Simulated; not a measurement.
# Ga4Li4S8, PBE: a self-consistent calculation at fixed positions

Program: an electronic-structure code (development build), plane waves with its own PAW datasets. The cell is strained, with displaced atoms. It was generated, and needn't be a real material.

## Input

Lengths are in Å, energies in eV and positions fractional. Keys for the starting density, mixing and convergence are left out.

```yaml
crystal:
  lattice:
    - [6.681358, -0.026398, 0.016733]
    - [-0.031868, 8.106675, 0.095265]
    - [0.015973, 0.07533, 6.374204]
  atoms:
    - { symbol: Ga, position: [0.079603, 0.887583, 0.630985] }
    - { symbol: Ga, position: [0.941296, 0.113016, 0.135721] }
    - { symbol: Ga, position: [0.415342, 0.366768, 0.121052] }
    - { symbol: Ga, position: [0.556281, 0.620904, 0.639029] }
    - { symbol: Li, position: [0.402203, 0.867527, 0.088646] }
    - { symbol: Li, position: [0.585701, 0.122465, 0.634258] }
    - { symbol: Li, position: [0.088213, 0.381848, 0.616066] }
    - { symbol: Li, position: [0.917912, 0.610428, 0.086335] }
    - { symbol: S, position: [0.067409, 0.893267, 0.976241] }
    - { symbol: S, position: [0.921093, 0.101592, 0.495077] }
    - { symbol: S, position: [0.440611, 0.39789, 0.477651] }
    - { symbol: S, position: [0.561626, 0.625106, 0.983661] }
    - { symbol: S, position: [0.894033, 0.657305, 0.523305] }
    - { symbol: S, position: [0.090646, 0.360987, 0.011646] }
    - { symbol: S, position: [0.587342, 0.11955, 0.003825] }
    - { symbol: S, position: [0.406981, 0.860871, 0.535992] }
kpoints:
  mp_grid: { grid: [3, 3, 3], shift: [0.5, 0.5, 0.0] }
magnetization:
  spin_polarized: false
scf:
  occupations: { method: fermi_dirac }
  lower_state_search: "off"
hamiltonian:
  pseudopotentials: { kind: paw }
  xc: pbe
basis:
  ecutwfc: 420
```

## Result

- Free energy: -23182.8660 eV per cell, -1448.9291 eV per atom (its zero depends on the PAW datasets)
- Energy extrapolated to zero smearing: -23182.8660 eV per cell
- Valence electrons: 112
- k-points at the start of the run: 14
- Spin: not polarised

Electrons near each atom are the smooth valence density's integral over a sphere (radii in Å: Ga 1.40, Li 1.40, S 1.32). The spheres may overlap, only waves up to 11 Å⁻¹ are summed, and the values aren't ionic charges.

| Atom | Electrons |
|---|---|
| Ga 1 | 12.43 |
| Ga 2 | 12.14 |
| Ga 3 | 12.07 |
| Ga 4 | 12.37 |
| Li 5 | 2.84 |
| Li 6 | 2.78 |
| Li 7 | 2.59 |
| Li 8 | 2.66 |
| S 9 | 5.48 |
| S 10 | 5.44 |
| S 11 | 5.42 |
| S 12 | 5.42 |
| S 13 | 5.33 |
| S 14 | 5.38 |
| S 15 | 5.30 |
| S 16 | 5.39 |

Long-wave Fourier components of the smooth valence density, as the integral over the cell of the density times exp(-iG·r), in electrons:

| h k l | d, Å | Re | Im |
|---|---|---|---|
| 0 1 0 | 8.105 | 2.62 | 0.97 |
| 1 0 0 | 6.681 | -0.45 | -2.84 |
| 0 0 1 | 6.373 | 1.50 | 3.42 |
| 1 -1 0 | 5.176 | 27.5 | 1.47 |
| 1 1 0 | 5.135 | 25.5 | -0.52 |
| 0 1 1 | 5.068 | -21.1 | -17.8 |
| 0 1 -1 | 4.953 | 20.8 | -17.7 |
| 1 0 1 | 4.623 | -0.08 | -3.40 |
| 1 0 -1 | 4.600 | 0.18 | 0.71 |
| 0 2 0 | 4.052 | 3.54 | 0.09 |
| 1 -1 -1 | 4.040 | -7.67 | 7.99 |
| 1 1 1 | 4.036 | 5.82 | 8.19 |
| 1 -1 1 | 3.996 | 7.90 | 4.93 |
| 1 1 -1 | 3.962 | -12.2 | 5.12 |

This state isn't known to be the ground state.
